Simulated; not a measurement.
# Au2HfInKTe2La, r2SCAN: a self-consistent calculation at fixed positions

Program: an electronic-structure code (development build), plane waves with its own PAW datasets. The cell is a stack of two films. It was generated, and needn't be a real material.

## Input

Lengths are in Å, energies in eV and positions fractional. Keys for the starting density, mixing and convergence are left out.

```yaml
crystal:
  lattice:
    - [4.565347, 0.025125, -0.013917]
    - [2.260913, -3.96431, -0.013368]
    - [-0.038314, 0.020376, 12.569871]
  atoms:
    - { symbol: Au, position: [0.784756, 0.279175, 0.0308] }
    - { symbol: Au, position: [0.448725, 0.995507, 0.159243] }
    - { symbol: Hf, position: [0.786507, 0.29806, 0.259319] }
    - { symbol: In, position: [0.100189, 0.674155, 0.113178] }
    - { symbol: K, position: [0.51084, 0.975844, 0.886459] }
    - { symbol: Te, position: [0.441967, 0.033644, 0.419065] }
    - { symbol: Te, position: [0.893471, 0.261688, 0.698279] }
    - { symbol: La, position: [0.20196, 0.617776, 0.566542] }
kpoints:
  mp_grid: { grid: [5, 5, 2], shift: [0.0, 0.0, 0.0] }
magnetization:
  spin_polarized: false
scf:
  occupations: { method: fermi_dirac }
  lower_state_search: "off"
hamiltonian:
  pseudopotentials: { kind: paw }
  xc: r2scan
basis:
  ecutwfc: 500
```

## Result

- Free energy: -69474.1399 eV per cell, -8684.2675 eV per atom (its zero depends on the PAW datasets)
- Energy extrapolated to zero smearing: -69474.0865 eV per cell
- Valence electrons: 129
- k-points at the start of the run: 26
- Spin: not polarised

Electrons near each atom are the smooth valence density's integral over a sphere (radii in Å: Au 1.40, Hf 1.40, In 1.40, K 1.40, Te 1.40, La 1.40). The spheres may overlap, only waves up to 11 Å⁻¹ are summed, and the values aren't ionic charges.

| Atom | Electrons |
|---|---|
| Au 1 | 17.94 |
| Au 2 | 18.07 |
| Hf 3 | 23.72 |
| In 4 | 11.68 |
| K 5 | 7.89 |
| Te 6 | 14.22 |
| Te 7 | 14.28 |
| La 8 | 8.20 |

Long-wave Fourier components of the smooth valence density, as its integral over the cell times exp(-iG·r), in electrons:

| h k l | d, Å | Re | Im |
|---|---|---|---|
| 0 0 1 | 12.570 | 14.8 | -35.5 |
| 0 0 2 | 6.285 | -9.93 | -25.5 |
| 0 0 3 | 4.190 | 0.20 | -5.19 |
| 1 0 0 | 3.978 | -4.54 | 21.5 |
| 0 1 0 | 3.977 | 13.8 | -33.8 |
| 1 1 0 | 3.941 | 9.82 | -18.1 |
| 1 0 -1 | 3.797 | -6.40 | 0.73 |
| 0 1 -1 | 3.795 | 9.51 | 3.48 |
| 1 0 1 | 3.789 | 9.24 | 23.8 |
| 0 1 1 | 3.788 | -7.27 | -9.65 |
| 1 1 -1 | 3.768 | 9.40 | -0.15 |
| 1 1 1 | 3.753 | 3.77 | -1.95 |
| 1 0 -2 | 3.367 | -4.43 | 0.43 |
| 0 1 -2 | 3.365 | -0.23 | 6.68 |

This state isn't known to be the ground state.
